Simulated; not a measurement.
# Li2, r2SCAN: a self-consistent calculation at fixed positions

Program: an electronic-structure code (development build), plane waves with its own PAW datasets. The cell is strained, with displaced atoms. It was generated, and needn't be a real material.

## Input

Lengths are in Å, energies in eV and positions fractional. Keys for the starting density, mixing and convergence are left out.

```yaml
crystal:
  lattice:
    - [0.013003, 3.596899, 3.600597]
    - [1.781048, -1.782154, 1.790504]
    - [1.782146, 1.789204, -1.784552]
  atoms:
    - { symbol: Li, position: [0.982154, 0.06691, 0.987006] }
    - { symbol: Li, position: [0.435059, 0.365344, 0.466621] }
kpoints:
  mp_grid: { grid: [4, 6, 6], shift: [0.5, 0.0, 0.5] }
magnetization:
  spin_polarized: false
scf:
  occupations: { method: fermi_dirac }
  lower_state_search: "off"
hamiltonian:
  pseudopotentials: { kind: paw }
  xc: r2scan
basis:
  ecutwfc: 500
```

## Result

- Free energy: -410.1915 eV per cell, -205.0958 eV per atom (its zero depends on the PAW datasets)
- Energy extrapolated to zero smearing: -410.1750 eV per cell
- Valence electrons: 6
- k-points at the start of the run: 72
- Spin: not polarised

Electrons near each atom are the smooth valence density's integral over a sphere (radii in Å: Li 1.40). The spheres may overlap, only waves up to 11 Å⁻¹ are summed, and the values aren't ionic charges.

| Atom | Electrons |
|---|---|
| Li 1 | 2.44 |
| Li 2 | 2.44 |

Long-wave Fourier components of the smooth valence density, as its integral over the cell times exp(-iG·r), in electrons:

| h k l | d, Å | Re | Im |
|---|---|---|---|
| 1 0 0 | 5.089 | 0.18 | -0.69 |
| 0 0 1 | 2.913 | 0.03 | -0.22 |
| 0 1 0 | 2.911 | 0.43 | -1.98 |
| 2 0 0 | 2.545 | 2.74 | 1.57 |
| 1 1 0 | 2.532 | 2.08 | 1.06 |
| 1 0 1 | 2.532 | 2.96 | 1.27 |
| 0 1 -1 | 2.527 | 2.77 | 0.19 |
| 1 0 -1 | 2.524 | 3.26 | 0.38 |
| 1 -1 0 | 2.522 | 2.91 | 0.14 |
| 1 1 -1 | 2.264 | 0.67 | -1.97 |
| 1 -1 1 | 2.262 | -0.25 | 1.27 |
| 2 1 0 | 1.921 | 1.58 | -1.75 |
| 2 0 1 | 1.920 | 0.64 | -0.82 |
| 2 0 -1 | 1.913 | 0.25 | -0.63 |

This state isn't known to be the ground state.
